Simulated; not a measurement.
# Mn2Rb2Br6, PBE: a self-consistent calculation at fixed positions

Program: an electronic-structure code (development build), plane waves with its own PAW datasets. The cell is a known structure type with other elements put in, at an estimated volume. It was generated, and needn't be a real material.

## Input

Lengths are in Å, energies in eV and positions fractional. Keys for the starting density, mixing and convergence are left out.

```yaml
crystal:
  lattice:
    - [7.378087, 0.0, 0.0]
    - [-3.689044, 6.389615, 0.0]
    - [0.0, 0.0, 6.254642]
  atoms:
    - { symbol: Mn, position: [0.0, 0.0, 0.0] }
    - { symbol: Mn, position: [0.0, 0.0, 0.5] }
    - { symbol: Rb, position: [0.3333, 0.6667, 0.75] }
    - { symbol: Rb, position: [0.6666, 0.3333, 0.25] }
    - { symbol: Br, position: [0.1666, 0.3332, 0.25] }
    - { symbol: Br, position: [0.8334, 0.1666, 0.75] }
    - { symbol: Br, position: [0.6668, 0.8334, 0.25] }
    - { symbol: Br, position: [0.8334, 0.6668, 0.75] }
    - { symbol: Br, position: [0.1666, 0.8334, 0.25] }
    - { symbol: Br, position: [0.3332, 0.1666, 0.75] }
kpoints:
  mp_grid: { grid: [3, 3, 3], shift: [0.0, 0.0, 0.5] }
magnetization:
  spin_polarized: false
scf:
  occupations: { method: fermi_dirac, width: 0.0345 }
  lower_state_search: "off"
hamiltonian:
  pseudopotentials: { kind: paw }
  xc: pbe
basis:
  ecutwfc: 420
```

## Result

- Free energy: -31038.7886 eV per cell, -3103.8789 eV per atom (its zero depends on the PAW datasets)
- Energy extrapolated to zero smearing: -31038.7610 eV per cell
- Valence electrons: 90
- k-points at the start of the run: 8
- Spin: not polarised

Electrons near each atom are the smooth valence density's integral over a sphere (radii in Å: Mn 1.40, Rb 1.40, Br 1.40). The spheres may overlap, only waves up to 11 Å⁻¹ are summed, and the values aren't ionic charges.

| Atom | Electrons |
|---|---|
| Mn 1 | 14.13 |
| Mn 2 | 14.13 |
| Rb 3 | 7.43 |
| Rb 4 | 7.43 |
| Br 5 | 6.07 |
| Br 6 | 6.07 |
| Br 7 | 6.07 |
| Br 8 | 6.07 |
| Br 9 | 6.07 |
| Br 10 | 6.07 |

Long-wave Fourier components of the smooth valence density, as its integral over the cell times exp(-iG·r), in electrons:

| h k l | d, Å | Re | Im |
|---|---|---|---|
| 0 1 0 | 6.390 | 25.8 | 0.00 |
| 1 -1 0 | 6.390 | 25.8 | 0.00 |
| 1 0 0 | 6.390 | 25.8 | 0.00 |
| 0 1 1 | 4.470 | -2.28 | 0.00 |
| 0 1 -1 | 4.470 | 2.28 | 0.00 |
| 1 -1 1 | 4.470 | -2.27 | 0.00 |
| 1 -1 -1 | 4.470 | 2.27 | 0.00 |
| 1 0 1 | 4.470 | 2.27 | 0.00 |
| 1 0 -1 | 4.470 | -2.27 | 0.00 |
| 1 1 0 | 3.689 | 25.4 | 0.00 |
| 1 -2 0 | 3.689 | 25.4 | 0.00 |
| 2 -1 0 | 3.689 | 25.4 | 0.01 |
| 0 2 0 | 3.195 | 7.46 | 0.00 |
| 2 -2 0 | 3.195 | 7.47 | 0.00 |

This state isn't known to be the ground state.
